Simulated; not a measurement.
# Sb2NdNi2, PBE: a self-consistent calculation at fixed positions

Program: an electronic-structure code (development build), plane waves with its own PAW datasets. The cell is strained, with displaced atoms. It was generated, and needn't be a real material.

## Input

Lengths are in Å, energies in eV and positions fractional. Keys for the starting density, mixing and convergence are left out.

```yaml
crystal:
  lattice:
    - [0.010729, 4.393555, -0.030669]
    - [4.379708, 0.010729, 0.001543]
    - [2.19344, 2.237506, -5.05159]
  atoms:
    - { symbol: Sb, position: [0.39387, 0.391546, 0.233041] }
    - { symbol: Sb, position: [0.628542, 0.651493, 0.792586] }
    - { symbol: Nd, position: [0.89415, 0.021375, 0.059527] }
    - { symbol: Ni, position: [0.686637, 0.234035, 0.519638] }
    - { symbol: Ni, position: [0.244919, 0.723539, 0.498403] }
kpoints:
  mp_grid: { grid: [5, 5, 4], shift: [0.0, 0.5, 0.5] }
magnetization:
  spin_polarized: true
scf:
  occupations: { method: fermi_dirac }
hamiltonian:
  pseudopotentials: { kind: paw }
  xc: pbe
basis:
  ecutwfc: 420
```

## Result

- Free energy: -31978.4681 eV per cell, -6395.6936 eV per atom (its zero depends on the PAW datasets)
- Energy extrapolated to zero smearing: -31978.3842 eV per cell
- Valence electrons: 80
- k-points at the start of the run: 50
- Spin: collinear
- Total spin moment of the cell: about 3.3 μB

Electrons near each atom are the smooth valence density's integral over a sphere (radii in Å: Sb 1.40, Nd 1.40, Ni 1.38). The spheres may overlap, only waves up to 11 Å⁻¹ are summed, and the values aren't ionic charges. The spin moments are the program's own, from other spheres that don't overlap.

| Atom | Electrons | Spin moment, μB |
|---|---|---|
| Sb 1 | 13.77 | -0.01 |
| Sb 2 | 13.69 | -0.01 |
| Nd 3 | 11.66 | 3.21 |
| Ni 4 | 17.72 | -0.04 |
| Ni 5 | 17.69 | -0.04 |

Long-wave Fourier components of the smooth valence density, as its integral over the cell times exp(-iG·r), in electrons:

| h k l | d, Å | Re | Im |
|---|---|---|---|
| 0 0 1 | 5.037 | -18.2 | -2.33 |
| 1 0 1 | 4.048 | -5.17 | 5.81 |
| 0 1 0 | 4.018 | -6.96 | 0.66 |
| 0 1 1 | 4.015 | -7.14 | -0.18 |
| 1 0 0 | 4.006 | -14.6 | 5.46 |
| 1 1 1 | 3.109 | -2.43 | -12.0 |
| 1 -1 0 | 3.094 | -4.18 | 3.90 |
| 1 0 2 | 2.686 | 11.3 | -2.21 |
| 0 1 -1 | 2.666 | 13.9 | 0.65 |
| 0 1 2 | 2.664 | 4.89 | -6.12 |
| 1 1 2 | 2.657 | 35.5 | 2.82 |
| 1 0 -1 | 2.650 | 17.1 | 6.55 |
| 1 -1 1 | 2.649 | 32.0 | 2.91 |
| 1 1 0 | 2.635 | 28.7 | 11.3 |

This state isn't known to be the ground state. An open f shell has many self-consistent states, and a run often ends in a higher one.
